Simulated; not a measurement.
# BrRb, PBE: a self-consistent calculation at fixed positions

Program: an electronic-structure code (development build), plane waves with its own PAW datasets. The system is an isolated atom, molecule or cluster in a periodic box.

## Input

Lengths are in Å, energies in eV and positions fractional. Keys for the starting density, mixing and convergence are left out.

```yaml
crystal:
  lattice:
    - [11.560985, 0.0, 0.0]
    - [0.0, 9.254014, 0.0]
    - [0.0, 0.0, 11.538762]
  atoms:
    - { symbol: Br, position: [0.15036, 0.354583, 0.863066] }
    - { symbol: Rb, position: [0.901471, 0.105723, 0.072764] }
kpoints:
  mp_grid: { grid: [1, 1, 1], shift: [0.0, 0.0, 0.0] }
magnetization:
  spin_polarized: false
scf:
  occupations: { method: fermi_dirac }
  lower_state_search: "off"
hamiltonian:
  pseudopotentials: { kind: paw }
  xc: pbe
basis:
  ecutwfc: 420
```

## Result

- Free energy: -6051.3543 eV per cell, -3025.6771 eV per atom (its zero depends on the PAW datasets)
- Energy extrapolated to zero smearing: -6051.3478 eV per cell
- Valence electrons: 16
- k-points at the start of the run: 1
- Spin: not polarised

Electrons near each atom are the smooth valence density's integral over a sphere (radii in Å: Br 1.40, Rb 1.40). The spheres may overlap, only waves up to 11 Å⁻¹ are summed, and the values aren't ionic charges.

| Atom | Electrons |
|---|---|
| Br 1 | 5.99 |
| Rb 2 | 7.40 |

Long-wave Fourier components of the smooth valence density, as its integral over the cell times exp(-iG·r), in electrons:

| h k l | d, Å | Re | Im |
|---|---|---|---|
| 1 0 0 | 11.561 | 10.6 | -1.39 |
| 0 0 1 | 11.539 | 11.8 | 2.08 |
| 0 1 0 | 9.254 | 1.69 | -10.2 |
| 1 0 1 | 8.167 | 14.1 | 0.63 |
| 1 0 -1 | 8.167 | 2.04 | -0.11 |
| 1 1 0 | 7.225 | 0.69 | -0.23 |
| 1 -1 0 | 7.225 | 3.88 | 13.2 |
| 0 1 1 | 7.219 | 4.44 | -12.9 |
| 0 1 -1 | 7.219 | 0.56 | -1.92 |
| 1 1 1 | 6.123 | 1.99 | -7.82 |
| 1 1 -1 | 6.123 | 2.40 | 7.38 |
| 1 -1 1 | 6.123 | 1.42 | 10.2 |
| 1 -1 -1 | 6.123 | 4.32 | 9.34 |
| 2 0 0 | 5.780 | 0.45 | 0.81 |

This state isn't known to be the ground state.
